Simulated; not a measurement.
# Ga2SiMn3SmDy2, r2SCAN: a self-consistent calculation at fixed positions

Program: an electronic-structure code (development build), plane waves with its own PAW datasets. The cell is a crystal's, with a point defect. It was generated, and needn't be a real material.

## Input

Lengths are in Å, energies in eV and positions fractional. Keys for the starting density, mixing and convergence are left out.

```yaml
crystal:
  lattice:
    - [6.749348, 0.034101, 0.020783]
    - [-3.345141, 6.008666, -0.010359]
    - [0.012688, 2.3e-05, 4.197464]
  atoms:
    - { symbol: Ga, position: [0.323766, 0.671261, 0.047497] }
    - { symbol: Ga, position: [0.661133, 0.340172, 0.974608] }
    - { symbol: Si, position: [0.989476, 0.009536, 0.504747] }
    - { symbol: Mn, position: [0.26827, 0.002305, 0.003924] }
    - { symbol: Mn, position: [0.774319, 0.741106, 0.066431] }
    - { symbol: Mn, position: [0.990455, 0.256728, 0.035055] }
    - { symbol: Sm, position: [0.496123, 0.996488, 0.505603] }
    - { symbol: Dy, position: [0.417477, 0.454062, 0.519445] }
    - { symbol: Dy, position: [0.968926, 0.536109, 0.533319] }
kpoints:
  mp_grid: { grid: [3, 3, 4], shift: [0.0, 0.0, 0.0] }
magnetization:
  spin_polarized: false
scf:
  occupations: { method: fermi_dirac }
  lower_state_search: standard
hamiltonian:
  pseudopotentials: { kind: paw }
  xc: r2scan
basis:
  ecutwfc: 500
```

## Result

- Free energy: -49408.3178 eV per cell, -5489.8131 eV per atom (its zero depends on the PAW datasets)
- Energy extrapolated to zero smearing: -49407.8366 eV per cell
- Valence electrons: 131
- k-points at the start of the run: 19
- Spin: not polarised

Electrons near each atom are the smooth valence density's integral over a sphere (radii in Å: Ga 1.40, Si 1.40, Mn 1.40, Sm 1.40, Dy 1.40). The spheres may overlap, only waves up to 11 Å⁻¹ are summed, and the values aren't ionic charges.

| Atom | Electrons |
|---|---|
| Ga 1 | 12.40 |
| Ga 2 | 12.47 |
| Si 3 | 3.18 |
| Mn 4 | 14.54 |
| Mn 5 | 14.29 |
| Mn 6 | 14.35 |
| Sm 7 | 13.91 |
| Dy 8 | 17.92 |
| Dy 9 | 17.99 |

Long-wave Fourier components of the smooth valence density, as its integral over the cell times exp(-iG·r), in electrons:

| h k l | d, Å | Re | Im |
|---|---|---|---|
| 0 1 0 | 6.026 | -17.0 | -0.70 |
| 1 0 0 | 5.914 | -5.84 | -5.19 |
| 1 -1 0 | 5.864 | -10.6 | -6.61 |
| 0 0 1 | 4.197 | 12.7 | -3.95 |
| 1 1 0 | 3.467 | -5.49 | -11.3 |
| 0 1 -1 | 3.444 | 9.68 | 3.34 |
| 0 1 1 | 3.444 | 21.4 | -3.48 |
| 1 -2 0 | 3.437 | -6.71 | -11.8 |
| 1 0 1 | 3.432 | 9.53 | 2.15 |
| 1 -1 1 | 3.422 | 11.2 | -5.76 |
| 1 0 -1 | 3.414 | 7.96 | 5.36 |
| 1 -1 -1 | 3.405 | -0.41 | 3.26 |
| 2 -1 0 | 3.374 | 0.42 | 9.80 |
| 0 2 0 | 3.013 | 12.5 | 1.70 |

This state isn't known to be the ground state.
